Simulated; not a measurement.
# S4H4Pb2N4, r2SCAN: a self-consistent calculation at fixed positions

Program: an electronic-structure code (development build), plane waves with its own PAW datasets. The cell is a known structure type with other elements put in, then strained and with its atoms displaced. It was generated, and needn't be a real material.

## Input

Lengths are in Å, energies in eV and positions fractional. Keys for the starting density, mixing and convergence are left out.

```yaml
crystal:
  lattice:
    - [4.90021, 3.303584, -0.040666]
    - [4.890134, -3.288709, 0.013071]
    - [0.369402, 0.068238, -8.374571]
  atoms:
    - { symbol: S, position: [0.234474, 0.355955, 0.82864] }
    - { symbol: S, position: [0.652151, 0.760006, 0.671483] }
    - { symbol: S, position: [0.764297, 0.645478, 0.175861] }
    - { symbol: S, position: [0.341904, 0.228109, 0.325748] }
    - { symbol: H, position: [0.508628, 0.248134, 0.8975] }
    - { symbol: H, position: [0.749139, 0.492279, 0.599092] }
    - { symbol: H, position: [0.486209, 0.758239, 0.105683] }
    - { symbol: H, position: [0.244958, 0.515871, 0.400576] }
    - { symbol: Pb, position: [0.112049, 0.891359, 0.746794] }
    - { symbol: Pb, position: [0.879544, 0.124057, 0.249897] }
    - { symbol: "N", position: [0.709558, 0.169805, 0.945692] }
    - { symbol: "N", position: [0.834454, 0.276154, 0.548439] }
    - { symbol: "N", position: [0.288995, 0.822589, 0.054146] }
    - { symbol: "N", position: [0.172857, 0.719469, 0.444774] }
kpoints:
  mp_grid: { grid: [4, 4, 2], shift: [0.0, 0.0, 0.0] }
magnetization:
  spin_polarized: false
scf:
  occupations: { method: fermi_dirac }
  lower_state_search: "off"
hamiltonian:
  pseudopotentials: { kind: paw }
  xc: r2scan
basis:
  ecutwfc: 500
```

## Result

- Free energy: -29046.8086 eV per cell, -2074.7720 eV per atom (its zero depends on the PAW datasets)
- Energy extrapolated to zero smearing: -29046.4540 eV per cell
- Valence electrons: 76
- k-points at the start of the run: 20
- Spin: not polarised

Electrons near each atom are the smooth valence density's integral over a sphere (radii in Å: S 1.32, H 0.66, Pb 1.40, N 1.02). The spheres may overlap, only waves up to 11 Å⁻¹ are summed, and the values aren't ionic charges.

| Atom | Electrons |
|---|---|
| S 1 | 4.99 |
| S 2 | 5.01 |
| S 3 | 4.98 |
| S 4 | 4.96 |
| H 5 | 0.78 |
| H 6 | 0.73 |
| H 7 | 0.78 |
| H 8 | 0.77 |
| Pb 9 | 11.67 |
| Pb 10 | 11.68 |
| N 11 | 4.42 |
| N 12 | 4.38 |
| N 13 | 4.41 |
| N 14 | 4.43 |

Long-wave Fourier components of the smooth valence density, as its integral over the cell times exp(-iG·r), in electrons:

| h k l | d, Å | Re | Im |
|---|---|---|---|
| 0 0 1 | 8.373 | -0.36 | -0.32 |
| 1 0 0 | 5.472 | 12.7 | 0.21 |
| 0 1 0 | 5.460 | 12.6 | -0.61 |
| 1 1 0 | 4.890 | 19.3 | -0.77 |
| 1 0 1 | 4.666 | 4.29 | 0.27 |
| 0 1 1 | 4.600 | -5.60 | 0.32 |
| 0 1 -1 | 4.547 | 12.2 | -0.65 |
| 1 0 -1 | 4.499 | -13.2 | -0.19 |
| 1 1 1 | 4.311 | -0.98 | 0.61 |
| 0 0 2 | 4.186 | -14.4 | -0.08 |
| 1 1 -1 | 4.139 | 0.32 | 0.47 |
| 1 0 2 | 3.390 | -0.22 | -0.36 |
| 0 1 2 | 3.343 | 0.57 | 0.23 |
| 0 1 -2 | 3.302 | -18.6 | 0.58 |

This state isn't known to be the ground state.
